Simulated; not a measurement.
# Sn4Ni4Co4, PBE: a self-consistent calculation at fixed positions

Program: an electronic-structure code (development build), plane waves with its own PAW datasets. The cell is strained, with displaced atoms. It was generated, and needn't be a real material.

## Input

Lengths are in Å, energies in eV and positions fractional. Keys for the starting density, mixing and convergence are left out.

```yaml
crystal:
  lattice:
    - [2.109796, 3.515241, -5.12031]
    - [-2.107933, 3.577245, 0.043216]
    - [2.087863, 3.628737, 5.189392]
  atoms:
    - { symbol: Sn, position: [0.046627, 0.332716, 0.280724] }
    - { symbol: Sn, position: [0.494739, 0.370512, 0.761332] }
    - { symbol: Sn, position: [0.480485, 0.613921, 0.23288] }
    - { symbol: Sn, position: [0.964941, 0.671353, 0.705793] }
    - { symbol: Ni, position: [0.27393, 0.32012, 0.048235] }
    - { symbol: Ni, position: [0.771316, 0.354705, 0.544427] }
    - { symbol: Ni, position: [0.186829, 0.743952, 0.438118] }
    - { symbol: Ni, position: [0.702948, 0.693488, 0.922899] }
    - { symbol: Co, position: [0.015109, 0.978858, 0.005955] }
    - { symbol: Co, position: [0.507972, 0.98068, 0.479509] }
    - { symbol: Co, position: [0.276624, 0.928837, 0.822547] }
    - { symbol: Co, position: [0.740308, 0.975882, 0.248978] }
kpoints:
  mp_grid: { grid: [3, 5, 3], shift: [0.5, 0.0, 0.0] }
magnetization:
  spin_polarized: false
scf:
  occupations: { method: fermi_dirac }
  lower_state_search: "off"
hamiltonian:
  pseudopotentials: { kind: paw }
  xc: pbe
basis:
  ecutwfc: 420
```

## Result

- Free energy: -67957.6673 eV per cell, -5663.1389 eV per atom (its zero depends on the PAW datasets)
- Energy extrapolated to zero smearing: -67957.4781 eV per cell
- Valence electrons: 196
- k-points at the start of the run: 23
- Spin: not polarised

Electrons near each atom are the smooth valence density's integral over a sphere (radii in Å: Sn 1.40, Ni 1.38, Co 1.39). The spheres may overlap, only waves up to 11 Å⁻¹ are summed, and the values aren't ionic charges.

| Atom | Electrons |
|---|---|
| Sn 1 | 12.83 |
| Sn 2 | 12.74 |
| Sn 3 | 12.93 |
| Sn 4 | 12.73 |
| Ni 5 | 18.34 |
| Ni 6 | 18.26 |
| Ni 7 | 18.41 |
| Ni 8 | 17.99 |
| Co 9 | 16.90 |
| Co 10 | 17.03 |
| Co 11 | 17.02 |
| Co 12 | 16.82 |

Long-wave Fourier components of the smooth valence density, as its integral over the cell times exp(-iG·r), in electrons:

| h k l | d, Å | Re | Im |
|---|---|---|---|
| 0 0 1 | 5.947 | 2.90 | -3.33 |
| 1 0 0 | 5.905 | -3.00 | -2.57 |
| 1 0 -1 | 5.154 | 7.61 | -8.79 |
| 0 1 1 | 3.879 | -2.57 | -7.44 |
| 1 1 0 | 3.822 | 1.78 | -2.85 |
| 0 1 0 | 3.629 | 9.55 | 14.6 |
| 1 0 1 | 3.622 | 7.60 | -14.1 |
| 1 1 1 | 3.574 | 0.47 | 2.05 |
| 1 0 -2 | 3.113 | -3.26 | 1.07 |
| 2 0 -1 | 3.095 | 3.66 | 4.58 |
| 1 -1 -1 | 2.988 | 20.4 | 8.00 |
| 0 0 2 | 2.974 | 14.3 | 16.2 |
| 0 1 2 | 2.967 | -20.2 | 12.3 |
| 2 0 0 | 2.953 | -16.5 | -9.23 |

This state isn't known to be the ground state.
